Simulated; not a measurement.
# S2C2OPH5, r2SCAN: a self-consistent calculation at fixed positions

Program: an electronic-structure code (development build), plane waves with its own PAW datasets. The system is an isolated atom, molecule or cluster in a periodic box.

## Input

Lengths are in Å, energies in eV and positions fractional. Keys for the starting density, mixing and convergence are left out.

```yaml
crystal:
  lattice:
    - [14.801679, 0.0, 0.0]
    - [0.0, 14.423615, 0.0]
    - [0.0, 0.0, 15.008858]
  atoms:
    - { symbol: S, position: [0.561563681, 0.560905026, 0.464902768] }
    - { symbol: C, position: [0.560311521, 0.566074156, 0.585081711] }
    - { symbol: O, position: [0.546420268, 0.468574888, 0.614723826] }
    - { symbol: S, position: [0.440130261, 0.435420564, 0.62166727] }
    - { symbol: C, position: [0.532394476, 0.437958815, 0.435674233] }
    - { symbol: P, position: [0.415460497, 0.425683904, 0.47748156] }
    - { symbol: H, position: [0.500235908, 0.606316286, 0.600452633] }
    - { symbol: H, position: [0.616371753, 0.59319671, 0.606112117] }
    - { symbol: H, position: [0.541266365, 0.432315015, 0.37833273] }
    - { symbol: H, position: [0.5803727, 0.393683714, 0.481949684] }
    - { symbol: H, position: [0.383628247, 0.505296707, 0.458519611] }
kpoints:
  mp_grid: { grid: [1, 1, 1], shift: [0.0, 0.0, 0.0] }
magnetization:
  spin_polarized: false
scf:
  occupations: { method: methfessel_paxton, width: 0.0337 }
  lower_state_search: "off"
hamiltonian:
  pseudopotentials: { kind: paw }
  xc: r2scan
basis:
  ecutwfc: 500
```

## Result

- Free energy: -3717.9589 eV per cell, -337.9963 eV per atom (its zero depends on the PAW datasets)
- Energy extrapolated to zero smearing: -3717.9589 eV per cell
- Valence electrons: 36
- k-points at the start of the run: 1
- Spin: not polarised

Electrons near each atom are the smooth valence density's integral over a sphere (radii in Å: S 1.32, C 1.06, O 0.95, P 1.39, H 0.66). The spheres may overlap, only waves up to 11 Å⁻¹ are summed, and the values aren't ionic charges.

| Atom | Electrons |
|---|---|
| S 1 | 5.67 |
| C 2 | 4.65 |
| O 3 | 5.86 |
| S 4 | 5.79 |
| C 5 | 4.50 |
| P 6 | 5.18 |
| H 7 | 0.89 |
| H 8 | 1.05 |
| H 9 | 1.20 |
| H 10 | 0.76 |
| H 11 | 0.88 |

Long-wave Fourier components of the smooth valence density, as its integral over the cell times exp(-iG·r), in electrons:

| h k l | d, Å | Re | Im |
|---|---|---|---|
| 0 0 1 | 15.009 | -30.2 | 6.55 |
| 1 0 0 | 14.802 | -32.2 | 2.24 |
| 0 1 0 | 14.424 | -32.1 | -3.23 |
| 1 0 1 | 10.539 | 26.7 | -7.98 |
| 1 0 -1 | 10.539 | 27.2 | 4.08 |
| 0 1 1 | 10.400 | 27.1 | -3.56 |
| 0 1 -1 | 10.400 | 26.7 | 8.47 |
| 1 1 0 | 10.330 | 26.2 | 0.77 |
| 1 -1 0 | 10.330 | 31.4 | -5.05 |
| 1 1 1 | 8.509 | -21.7 | 4.55 |
| 1 1 -1 | 8.509 | -21.9 | -5.23 |
| 1 -1 1 | 8.509 | -25.7 | 10.2 |
| 1 -1 -1 | 8.509 | -26.8 | -2.16 |
| 0 0 2 | 7.504 | 16.3 | -8.03 |

This state isn't known to be the ground state.
